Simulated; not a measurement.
# Ba3MgNb2O9, PBE: a self-consistent calculation at fixed positions

Program: an electronic-structure code (development build), plane waves with its own PAW datasets. The cell is disordered. It was generated, and needn't be a real material.

## Input

Lengths are in Å, energies in eV and positions fractional. Keys for the starting density, mixing and convergence are left out.

```yaml
crystal:
  lattice:
    - [5.336813, -0.289546, 0.259113]
    - [0.045815, 5.602917, -0.615778]
    - [-0.995802, 0.204058, 7.096009]
  atoms:
    - { symbol: Ba, position: [0.047762, 0.261607, 0.781666] }
    - { symbol: Ba, position: [0.516956, 0.908894, 0.688948] }
    - { symbol: Ba, position: [0.326639, 0.41249, 0.407244] }
    - { symbol: Mg, position: [0.826386, 0.66315, 0.373104] }
    - { symbol: Nb, position: [0.659035, 0.384639, 0.06174] }
    - { symbol: Nb, position: [0.167932, 0.830488, 0.009434] }
    - { symbol: O, position: [0.492937, 0.707159, 0.188109] }
    - { symbol: O, position: [0.702371, 0.807919, 0.033285] }
    - { symbol: O, position: [0.294932, 0.196571, 0.089375] }
    - { symbol: O, position: [0.269275, 0.968728, 0.309707] }
    - { symbol: O, position: [0.87096, 0.666013, 0.801272] }
    - { symbol: O, position: [0.682089, 0.483821, 0.659587] }
    - { symbol: O, position: [0.946092, 0.006266, 0.31116] }
    - { symbol: O, position: [0.575299, 0.937592, 0.342181] }
    - { symbol: O, position: [0.256902, 0.477224, 0.073189] }
kpoints:
  mp_grid: { grid: [4, 3, 3], shift: [0.0, 0.5, 0.5] }
magnetization:
  spin_polarized: false
scf:
  occupations: { method: fermi_dirac }
  lower_state_search: "off"
hamiltonian:
  pseudopotentials: { kind: paw }
  xc: pbe
basis:
  ecutwfc: 420
```

## Result

- Free energy: -33962.4921 eV per cell, -2264.1661 eV per atom (its zero depends on the PAW datasets)
- Energy extrapolated to zero smearing: -33962.3132 eV per cell
- Valence electrons: 120
- k-points at the start of the run: 19
- Spin: not polarised

Electrons near each atom are the smooth valence density's integral over a sphere (radii in Å: Ba 1.40, Mg 1.40, Nb 1.40, O 0.95). The spheres may overlap, only waves up to 11 Å⁻¹ are summed, and the values aren't ionic charges.

| Atom | Electrons |
|---|---|
| Ba 1 | 7.64 |
| Ba 2 | 7.56 |
| Ba 3 | 7.61 |
| Mg 4 | 9.33 |
| Nb 5 | 11.27 |
| Nb 6 | 11.37 |
| O 7 | 5.66 |
| O 8 | 5.49 |
| O 9 | 5.71 |
| O 10 | 5.59 |
| O 11 | 5.61 |
| O 12 | 5.60 |
| O 13 | 5.47 |
| O 14 | 5.58 |
| O 15 | 5.73 |

Long-wave Fourier components of the smooth valence density, as its integral over the cell times exp(-iG·r), in electrons:

| h k l | d, Å | Re | Im |
|---|---|---|---|
| 0 0 1 | 7.111 | 16.3 | -17.9 |
| 0 1 0 | 5.609 | -3.29 | 14.3 |
| 1 0 0 | 5.319 | -7.51 | 2.29 |
| 0 1 -1 | 4.601 | -8.59 | 5.78 |
| 1 0 -1 | 4.472 | 8.19 | -15.6 |
| 0 1 1 | 4.230 | 2.31 | -6.13 |
| 1 0 1 | 4.074 | -5.95 | -0.29 |
| 1 -1 0 | 3.978 | 13.0 | -10.5 |
| 1 1 0 | 3.751 | -8.67 | -10.4 |
| 0 0 2 | 3.556 | -1.30 | 0.29 |
| 1 1 -1 | 3.505 | 5.95 | 4.63 |
| 1 -1 -1 | 3.489 | -1.85 | 3.33 |
| 1 -1 1 | 3.455 | -0.52 | -13.2 |
| 1 1 1 | 3.158 | 13.2 | -1.32 |

This state isn't known to be the ground state.
